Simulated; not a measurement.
# Sb2Ni2Sm, PBE: a self-consistent calculation at fixed positions

Program: an electronic-structure code (development build), plane waves with its own PAW datasets. The cell is strained, with displaced atoms. It was generated, and needn't be a real material.

## Input

Lengths are in Å, energies in eV and positions fractional. Keys for the starting density, mixing and convergence are left out.

```yaml
crystal:
  lattice:
    - [0.011483, 4.293503, -0.032202]
    - [4.227003, 0.011483, -0.017553]
    - [2.139446, 2.189555, -4.871706]
  atoms:
    - { symbol: Sb, position: [0.360446, 0.364917, 0.267178] }
    - { symbol: Sb, position: [0.622233, 0.621283, 0.745387] }
    - { symbol: Ni, position: [0.739554, 0.25472, 0.495769] }
    - { symbol: Ni, position: [0.243222, 0.761989, 0.503665] }
    - { symbol: Sm, position: [0.006544, 0.019905, 0.998232] }
kpoints:
  mp_grid: { grid: [5, 5, 4], shift: [0.0, 0.5, 0.0] }
magnetization:
  spin_polarized: true
scf:
  occupations: { method: fermi_dirac }
hamiltonian:
  pseudopotentials: { kind: paw }
  xc: pbe
basis:
  ecutwfc: 420
```

## Result

- Free energy: -32894.6791 eV per cell, -6578.9358 eV per atom (its zero depends on the PAW datasets)
- Energy extrapolated to zero smearing: -32894.5448 eV per cell
- Valence electrons: 82
- k-points at the start of the run: 51
- Spin: collinear
- Total spin moment of the cell: about 5.7 μB

Electrons near each atom are the smooth valence density's integral over a sphere (radii in Å: Sb 1.40, Ni 1.38, Sm 1.40). The spheres may overlap, only waves up to 11 Å⁻¹ are summed, and the values aren't ionic charges. The spin moments are the program's own, from other spheres that don't overlap.

| Atom | Electrons | Spin moment, μB |
|---|---|---|
| Sb 1 | 13.67 | -0.01 |
| Sb 2 | 13.65 | -0.01 |
| Ni 3 | 18.09 | -0.02 |
| Ni 4 | 18.10 | -0.02 |
| Sm 5 | 13.84 | 5.55 |

Long-wave Fourier components of the smooth valence density, as its integral over the cell times exp(-iG·r), in electrons:

| h k l | d, Å | Re | Im |
|---|---|---|---|
| 0 0 1 | 4.846 | -21.5 | 0.14 |
| 1 0 1 | 3.947 | -2.73 | -0.49 |
| 1 0 0 | 3.904 | -4.07 | -1.26 |
| 0 1 1 | 3.886 | -5.06 | -1.22 |
| 0 1 0 | 3.863 | -3.36 | -2.03 |
| 1 1 1 | 3.020 | -0.93 | -0.41 |
| 1 -1 0 | 3.004 | -0.77 | -2.00 |
| 1 0 2 | 2.600 | 18.0 | -0.53 |
| 1 1 2 | 2.582 | 31.2 | -0.96 |
| 0 1 2 | 2.577 | 21.3 | -1.28 |
| 1 0 -1 | 2.563 | 18.9 | 0.72 |
| 1 -1 1 | 2.559 | 31.4 | 3.45 |
| 0 1 -1 | 2.557 | 19.0 | -0.02 |
| 1 -1 -1 | 2.548 | 30.8 | 3.09 |

This state isn't known to be the ground state. An open f shell has many self-consistent states, and a run often ends in a higher one.
